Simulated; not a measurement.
# RuPd7, a composed functional: a self-consistent calculation at fixed positions

Program: an electronic-structure code (development build), plane waves with its own PAW datasets. The cell is a crystal's, with a point defect. It was generated, and needn't be a real material.

## Input

Lengths are in Å, energies in eV and positions fractional. Keys for the starting density, mixing and convergence are left out.

```yaml
crystal:
  lattice:
    - [-1.945742, 3.739724, 1.90167]
    - [3.893558, -0.020912, 3.847238]
    - [1.917376, 3.732271, -1.915129]
  atoms:
    - { symbol: Ru, position: [0.030641, 0.026303, 0.962715] }
    - { symbol: Pd, position: [0.009268, 0.483859, 0.967416] }
    - { symbol: Pd, position: [0.478635, 0.452068, 0.548725] }
    - { symbol: Pd, position: [0.524434, 0.769333, 0.986575] }
    - { symbol: Pd, position: [0.518233, 0.011443, 0.483635] }
    - { symbol: Pd, position: [0.545359, 0.272176, 0.934437] }
    - { symbol: Pd, position: [0.034146, 0.218731, 0.490822] }
    - { symbol: Pd, position: [0.00231, 0.706289, 0.525771] }
kpoints:
  mp_grid: { grid: [4, 4, 4], shift: [0.0, 0.0, 0.0] }
magnetization:
  spin_polarized: false
scf:
  occupations: { method: methfessel_paxton, width: 0.2125 }
  lower_state_search: "off"
hamiltonian:
  pseudopotentials: { kind: paw }
  xc: { exchange: r2scan, correlation: pbe }
basis:
  ecutwfc: 500
```

## Result

- Free energy: -54782.9832 eV per cell, -6847.8729 eV per atom (its zero depends on the PAW datasets)
- Energy extrapolated to zero smearing: -54782.9815 eV per cell
- Valence electrons: 142
- k-points at the start of the run: 36
- Spin: not polarised

Electrons near each atom are the smooth valence density's integral over a sphere (radii in Å: Ru 1.40, Pd 1.40). The spheres may overlap, only waves up to 11 Å⁻¹ are summed, and the values aren't ionic charges.

| Atom | Electrons |
|---|---|
| Ru 1 | 15.26 |
| Pd 2 | 17.78 |
| Pd 3 | 17.99 |
| Pd 4 | 17.48 |
| Pd 5 | 17.65 |
| Pd 6 | 17.98 |
| Pd 7 | 17.78 |
| Pd 8 | 17.56 |

Long-wave Fourier components of the smooth valence density, as its integral over the cell times exp(-iG·r), in electrons:

| h k l | d, Å | Re | Im |
|---|---|---|---|
| 0 1 0 | 5.473 | -2.98 | -9.78 |
| 1 0 0 | 4.398 | -1.71 | -0.51 |
| 0 0 1 | 4.387 | -3.06 | 17.3 |
| 1 0 1 | 3.736 | -1.94 | 3.68 |
| 1 -1 0 | 3.453 | -2.09 | -0.23 |
| 0 1 1 | 3.432 | 0.64 | -3.45 |
| 0 1 -1 | 3.414 | -5.38 | 9.34 |
| 1 1 0 | 3.405 | -5.47 | 2.37 |
| 1 -1 1 | 3.097 | 2.61 | 7.66 |
| 1 1 1 | 3.075 | -3.13 | -6.44 |
| 0 2 0 | 2.737 | -1.56 | -0.32 |
| 1 0 -1 | 2.715 | -1.10 | 6.54 |
| 1 -1 -1 | 2.444 | -8.59 | 1.14 |
| 1 1 -1 | 2.421 | 7.38 | -13.7 |

This state isn't known to be the ground state.
